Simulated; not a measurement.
# Si4O16Fe8, a composed functional: a self-consistent calculation at fixed positions

Program: an electronic-structure code (development build), plane waves with its own PAW datasets. The cell is a slab in vacuum. It was generated, and needn't be a real material.

## Input

Lengths are in Å, energies in eV and positions fractional. Keys for the starting density, mixing and convergence are left out.

```yaml
crystal:
  lattice:
    - [5.704543, 0.0, 0.0]
    - [2.707463, -5.057225, 0.0]
    - [0.0, 0.0, 17.638493]
  atoms:
    - { symbol: Si, position: [0.147926, 0.13204, 0.015938] }
    - { symbol: Si, position: [0.516822, 0.449565, 0.280657] }
    - { symbol: Si, position: [0.18175, 0.129326, 0.212371] }
    - { symbol: Si, position: [0.539656, 0.426615, 0.480403] }
    - { symbol: O, position: [0.294914, 0.29772, 0.048239] }
    - { symbol: O, position: [0.681557, 0.587856, 0.311672] }
    - { symbol: O, position: [0.485708, 0.962074, 0.182786] }
    - { symbol: O, position: [0.848028, 0.277176, 0.445842] }
    - { symbol: O, position: [0.319724, 0.826071, 0.044629] }
    - { symbol: O, position: [0.66497, 0.134443, 0.313399] }
    - { symbol: O, position: [0.81914, 0.802824, 0.041879] }
    - { symbol: O, position: [0.171677, 0.124765, 0.307996] }
    - { symbol: O, position: [0.859427, 0.28052, 0.049307] }
    - { symbol: O, position: [0.199348, 0.60224, 0.311243] }
    - { symbol: O, position: [0.009287, 0.983063, 0.181437] }
    - { symbol: O, position: [0.36735, 0.273517, 0.445688] }
    - { symbol: O, position: [0.497985, 0.467569, 0.189285] }
    - { symbol: O, position: [0.855181, 0.766864, 0.454262] }
    - { symbol: O, position: [0.021609, 0.431133, 0.181002] }
    - { symbol: O, position: [0.379462, 0.738568, 0.446452] }
    - { symbol: Fe, position: [0.643896, 0.635743, 0.115554] }
    - { symbol: Fe, position: [0.027286, 0.918618, 0.381127] }
    - { symbol: Fe, position: [0.150883, 0.635671, 0.118707] }
    - { symbol: Fe, position: [0.525979, 0.940638, 0.379473] }
    - { symbol: Fe, position: [0.662115, 0.135163, 0.115364] }
    - { symbol: Fe, position: [0.0188, 0.452277, 0.37912] }
    - { symbol: Fe, position: [0.829822, 0.792691, 0.246587] }
    - { symbol: Fe, position: [0.207655, 0.096021, 0.514004] }
kpoints:
  mp_grid: { grid: [4, 4, 1], shift: [0.0, 0.5, 0.0] }
magnetization:
  spin_polarized: false
scf:
  occupations: { method: cold, width: 0.0246 }
  lower_state_search: "off"
hamiltonian:
  pseudopotentials: { kind: paw }
  xc: { exchange: { b88: 0.61, pbe: 0.39 }, correlation: pbesol }
basis:
  ecutwfc: 420
```

## Result

- Free energy: -47575.4231 eV per cell, -1699.1223 eV per atom (its zero depends on the PAW datasets)
- Energy extrapolated to zero smearing: -47575.4219 eV per cell
- Valence electrons: 240
- k-points at the start of the run: 8
- Spin: not polarised

Electrons near each atom are the smooth valence density's integral over a sphere (radii in Å: Si 1.40, O 0.95, Fe 1.40). The spheres may overlap, only waves up to 11 Å⁻¹ are summed, and the values aren't ionic charges.

| Atom | Electrons |
|---|---|
| Si 1 | 6.19 |
| Si 2 | 6.95 |
| Si 3 | 6.87 |
| Si 4 | 5.33 |
| O 5 | 5.73 |
| O 6 | 5.86 |
| O 7 | 5.84 |
| O 8 | 5.76 |
| O 9 | 5.73 |
| O 10 | 5.79 |
| O 11 | 5.42 |
| O 12 | 5.78 |
| O 13 | 5.80 |
| O 14 | 5.80 |
| O 15 | 5.80 |
| O 16 | 5.75 |
| O 17 | 5.86 |
| O 18 | 5.49 |
| O 19 | 5.83 |
| O 20 | 5.75 |
| Fe 21 | 15.73 |
| Fe 22 | 15.75 |
| Fe 23 | 15.70 |
| Fe 24 | 15.81 |
| Fe 25 | 15.66 |
| Fe 26 | 15.92 |
| Fe 27 | 15.71 |
| Fe 28 | 15.18 |

Long-wave Fourier components of the smooth valence density, as the integral over the cell of the density times exp(-iG·r), in electrons:

| h k l | d, Å | Re | Im |
|---|---|---|---|
| 0 0 1 | 17.639 | -13.4 | -145 |
| 0 0 2 | 8.819 | 13.7 | -2.84 |
| 0 0 3 | 5.880 | -11.4 | -67.0 |
| 0 1 0 | 5.057 | 15.5 | 14.9 |
| 1 0 0 | 5.029 | 14.0 | 3.55 |
| 1 1 0 | 4.907 | -20.3 | 2.27 |
| 0 1 1 | 4.861 | 1.72 | 5.93 |
| 0 1 -1 | 4.861 | -38.0 | 11.2 |
| 1 0 1 | 4.836 | 3.70 | 9.27 |
| 1 0 -1 | 4.836 | -27.1 | 26.4 |
| 1 1 1 | 4.728 | 26.5 | 30.1 |
| 1 1 -1 | 4.728 | -2.43 | 3.76 |
| 0 0 4 | 4.410 | -33.9 | -5.80 |
| 0 1 2 | 4.387 | 9.71 | -4.06 |

This state isn't known to be the ground state. Spin polarisation was switched off, and a magnetic state may lie much lower.
